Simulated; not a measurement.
# CeRh2Si2, PBEsol: a self-consistent calculation at fixed positions

Program: an electronic-structure code (development build), plane waves with its own PAW datasets. The cell is a known structure type with other elements put in, then strained and with its atoms displaced. It was generated, and needn't be a real material.

## Input

Lengths are in Å, energies in eV and positions fractional. Keys for the starting density, mixing and convergence are left out.

```yaml
crystal:
  lattice:
    - [-0.014466, 4.110286, 0.004722]
    - [4.167726, -0.014466, -0.050123]
    - [2.138363, 2.042094, -5.104404]
  atoms:
    - { symbol: Ce, position: [0.983348, 0.04503, 0.933657], spin: 1, spin_axis: [-0.96465, 0.25558, -0.06431] }
    - { symbol: Rh, position: [0.81501, 0.212054, 0.483939], spin: 1, spin_axis: [0.50198, -0.6171, -0.60597] }
    - { symbol: Rh, position: [0.221866, 0.759468, 0.454344], spin: 1, spin_axis: [0.36259, 0.82394, -0.43549] }
    - { symbol: Si, position: [0.449305, 0.275244, 0.264196] }
    - { symbol: Si, position: [0.651421, 0.549091, 0.748565] }
kpoints:
  mp_grid: { grid: [5, 5, 4], shift: [0.5, 0.5, 0.0] }
magnetization:
  noncollinear: true
  spin_orbit: false
scf:
  occupations: { method: fermi_dirac }
hamiltonian:
  pseudopotentials: { kind: paw }
  xc: pbesol
basis:
  ecutwfc: 420
```

## Result

- Free energy: -20407.9592 eV per cell, -4081.5918 eV per atom (its zero depends on the PAW datasets)
- Energy extrapolated to zero smearing: -20407.8522 eV per cell
- Valence electrons: 54
- k-points at the start of the run: 100
- Spin: spinor wavefunctions, with every site's spin moment under 0.01 μB

Electrons near each atom are the smooth valence density's integral over a sphere (radii in Å: Ce 1.40, Rh 1.40, Si 1.40). The spheres may overlap, only waves up to 11 Å⁻¹ are summed, and the values aren't ionic charges.

| Atom | Electrons |
|---|---|
| Ce 1 | 9.44 |
| Rh 2 | 16.64 |
| Rh 3 | 16.71 |
| Si 4 | 4.28 |
| Si 5 | 3.76 |

Long-wave Fourier components of the smooth valence density, as its integral over the cell times exp(-iG·r), in electrons:

| h k l | d, Å | Re | Im |
|---|---|---|---|
| 0 0 1 | 5.081 | -20.6 | -2.12 |
| 0 1 1 | 3.888 | 2.75 | -0.97 |
| 0 1 0 | 3.823 | 7.93 | -2.78 |
| 1 0 0 | 3.813 | 10.9 | 0.81 |
| 1 0 1 | 3.807 | -5.88 | 3.22 |
| 1 -1 0 | 2.936 | -13.5 | 3.93 |
| 1 1 1 | 2.916 | -14.0 | -1.95 |
| 0 1 2 | 2.660 | 3.37 | 2.03 |
| 1 0 -1 | 2.617 | 0.60 | -0.14 |
| 1 0 2 | 2.611 | 11.3 | 4.63 |
| 0 1 -1 | 2.598 | -1.12 | -1.15 |
| 1 -1 -1 | 2.563 | 19.3 | -6.89 |
| 1 1 2 | 2.546 | 18.6 | 8.00 |
| 0 0 2 | 2.540 | 17.4 | 9.25 |

This state isn't known to be the ground state. An open f shell has many self-consistent states, and a run often ends in a higher one.
